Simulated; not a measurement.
# Ni2P4O7, a composed functional +U: a self-consistent calculation at fixed positions

Program: an electronic-structure code (development build), plane waves with its own PAW datasets. The cell is a crystal's, with a point defect. It was generated, and needn't be a real material.

## Input

Lengths are in Å, energies in eV and positions fractional. Keys for the starting density, mixing and convergence are left out.

```yaml
crystal:
  lattice:
    - [-0.019617, 4.350969, 4.332744]
    - [4.358123, -0.003846, 4.316973]
    - [4.374438, 4.351512, -0.02016]
  atoms:
    - { symbol: Ni, position: [0.997897, 0.996491, 0.010959], spin: 2.0 }
    - { symbol: Ni, position: [0.267314, 0.245599, 0.247766], spin: 2.0 }
    - { symbol: P, position: [0.62186, 0.623009, 0.618635] }
    - { symbol: P, position: [0.115016, 0.626804, 0.634583] }
    - { symbol: P, position: [0.616694, 0.626385, 0.127545] }
    - { symbol: P, position: [0.642991, 0.11701, 0.631368] }
    - { symbol: O, position: [0.371049, 0.383184, 0.361345] }
    - { symbol: O, position: [0.368075, 0.374343, 0.894766] }
    - { symbol: O, position: [0.880789, 0.380569, 0.86401] }
    - { symbol: O, position: [0.870076, 0.357768, 0.37897] }
    - { symbol: O, position: [0.866039, 0.881065, 0.883314] }
    - { symbol: O, position: [0.369112, 0.871748, 0.388736] }
    - { symbol: O, position: [0.875029, 0.874614, 0.385038] }
kpoints:
  mp_grid: { grid: [4, 4, 4], shift: [0.0, 0.0, 0.0] }
magnetization:
  spin_polarized: true
scf:
  occupations: { method: fermi_dirac, width: 0.0293 }
hamiltonian:
  pseudopotentials: { kind: paw }
  xc: { exchange: { slater: 0.26, rpbe: 0.74 }, correlation: lda }
  hubbard:
    sites: [{ species: Ni, l: d, u_eff: 1.66 }]
    projectors: all-electron-ortho-atomic
basis:
  ecutwfc: 420
```

## Result

- Free energy: -18728.3646 eV per cell, -1440.6434 eV per atom (its zero depends on the PAW datasets)
- Energy extrapolated to zero smearing: -18728.3548 eV per cell
- Valence electrons: 98
- k-points at the start of the run: 36
- Spin: collinear
- Total spin moment of the cell: about 3.2 μB

Electrons near each atom are the smooth valence density's integral over a sphere (radii in Å: Ni 1.38, P 1.39, O 0.95). The spheres may overlap, only waves up to 11 Å⁻¹ are summed, and the values aren't ionic charges. The spin moments are the program's own, from other spheres that don't overlap.

| Atom | Electrons | Spin moment, μB |
|---|---|---|
| Ni 1 | 17.80 | 1.17 |
| Ni 2 | 18.49 | 1.25 |
| P 3 | 4.15 | 0.00 |
| P 4 | 4.20 | 0.03 |
| P 5 | 4.11 | 0.00 |
| P 6 | 4.21 | 0.00 |
| O 7 | 5.63 | 0.09 |
| O 8 | 5.63 | 0.09 |
| O 9 | 5.60 | 0.06 |
| O 10 | 5.57 | 0.03 |
| O 11 | 5.62 | 0.06 |
| O 12 | 5.62 | 0.07 |
| O 13 | 5.62 | 0.07 |

Long-wave Fourier components of the smooth valence density, as its integral over the cell times exp(-iG·r), in electrons:

| h k l | d, Å | Re | Im |
|---|---|---|---|
| 0 0 1 | 5.043 | 8.01 | -16.2 |
| 1 0 0 | 5.042 | 13.7 | -7.25 |
| 0 1 0 | 5.017 | 8.34 | -14.8 |
| 1 1 1 | 5.011 | 8.48 | 15.0 |
| 0 1 1 | 4.376 | -1.30 | -6.57 |
| 1 0 1 | 4.353 | -1.58 | 5.84 |
| 1 1 0 | 4.335 | 0.66 | 7.04 |
| 1 0 -1 | 3.092 | 31.6 | -1.84 |
| 1 -1 0 | 3.087 | 31.7 | -0.35 |
| 1 1 2 | 3.085 | 22.9 | -1.30 |
| 0 1 -1 | 3.073 | 22.8 | 0.48 |
| 2 1 1 | 3.070 | 31.5 | -4.62 |
| 1 2 1 | 3.067 | 22.7 | 0.11 |
| 1 -1 -1 | 2.642 | 20.0 | 13.4 |

This state isn't known to be the ground state.
